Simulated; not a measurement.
# Cu4S8Tm4, r2SCAN: a self-consistent calculation at fixed positions

Program: an electronic-structure code (development build), plane waves with its own PAW datasets. The cell matches entry 7221519 of the Crystallography Open Database, at 1.027 times its volume per atom.

## Input

Lengths are in Å, energies in eV and positions fractional. Keys for the starting density, mixing and convergence are left out.

```yaml
crystal:
  lattice:
    - [13.373634, 0.0, 0.0]
    - [0.0, 3.972455, 0.0]
    - [0.0, 0.0, 6.308072]
  atoms:
    - { symbol: Cu, position: [0.4456, 0.25, 0.3921] }
    - { symbol: Cu, position: [0.0544, 0.75, 0.8921] }
    - { symbol: Cu, position: [0.9456, 0.25, 0.1079] }
    - { symbol: Cu, position: [0.5544, 0.75, 0.6079] }
    - { symbol: S, position: [0.4611, 0.25, 0.7607] }
    - { symbol: S, position: [0.0389, 0.75, 0.2607] }
    - { symbol: S, position: [0.9611, 0.25, 0.7393] }
    - { symbol: S, position: [0.5389, 0.75, 0.2393] }
    - { symbol: S, position: [0.2917, 0.25, 0.2287] }
    - { symbol: S, position: [0.2083, 0.75, 0.7287] }
    - { symbol: S, position: [0.7917, 0.25, 0.2713] }
    - { symbol: S, position: [0.7083, 0.75, 0.7713] }
    - { symbol: Tm, position: [0.13466, 0.25, 0.49373] }
    - { symbol: Tm, position: [0.36534, 0.75, 0.99373] }
    - { symbol: Tm, position: [0.63466, 0.25, 0.00627] }
    - { symbol: Tm, position: [0.86534, 0.75, 0.50627] }
kpoints:
  mp_grid: { grid: [2, 5, 3], shift: [0.5, 0.5, 0.5] }
magnetization:
  spin_polarized: false
scf:
  occupations: { method: fermi_dirac }
  lower_state_search: standard
hamiltonian:
  pseudopotentials: { kind: paw }
  xc: r2scan
basis:
  ecutwfc: 500
```

## Result

- Free energy: -85481.9383 eV per cell, -5342.6211 eV per atom (its zero depends on the PAW datasets)
- Energy extrapolated to zero smearing: -85481.2633 eV per cell
- Valence electrons: 216
- k-points at the start of the run: 6
- Spin: not polarised

Electrons near each atom are the smooth valence density's integral over a sphere (radii in Å: Cu 1.40, S 1.32, Tm 1.40). The spheres may overlap, only waves up to 11 Å⁻¹ are summed, and the values aren't ionic charges.

| Atom | Electrons |
|---|---|
| Cu 1 | 18.48 |
| Cu 2 | 18.48 |
| Cu 3 | 18.48 |
| Cu 4 | 18.48 |
| S 5 | 5.44 |
| S 6 | 5.44 |
| S 7 | 5.44 |
| S 8 | 5.44 |
| S 9 | 5.45 |
| S 10 | 5.45 |
| S 11 | 5.45 |
| S 12 | 5.45 |
| Tm 13 | 20.83 |
| Tm 14 | 20.83 |
| Tm 15 | 20.83 |
| Tm 16 | 20.83 |

Long-wave Fourier components of the smooth valence density, as the integral over the cell of the density times exp(-iG·r), in electrons:

| h k l | d, Å | Re | Im |
|---|---|---|---|
| 2 0 0 | 6.687 | 45.3 | 0.00 |
| 1 0 1 | 5.705 | -4.03 | 0.00 |
| 1 0 -1 | 5.705 | -4.03 | 0.00 |
| 2 0 1 | 4.588 | 24.2 | 0.00 |
| 2 0 -1 | 4.588 | -24.2 | 0.00 |
| 3 0 1 | 3.641 | 82.8 | 0.00 |
| 3 0 -1 | 3.641 | 82.8 | 0.00 |
| 2 1 0 | 3.415 | -15.4 | 0.00 |
| 2 -1 0 | 3.415 | 15.4 | 0.00 |
| 0 1 1 | 3.361 | -40.8 | 0.00 |
| 0 1 -1 | 3.361 | 40.8 | 0.00 |
| 4 0 0 | 3.343 | -39.1 | 0.00 |
| 1 1 1 | 3.260 | 63.1 | 0.00 |
| 1 1 -1 | 3.260 | 63.1 | 0.00 |

This state isn't known to be the ground state. Spin polarisation was switched off, and a magnetic state may lie much lower.
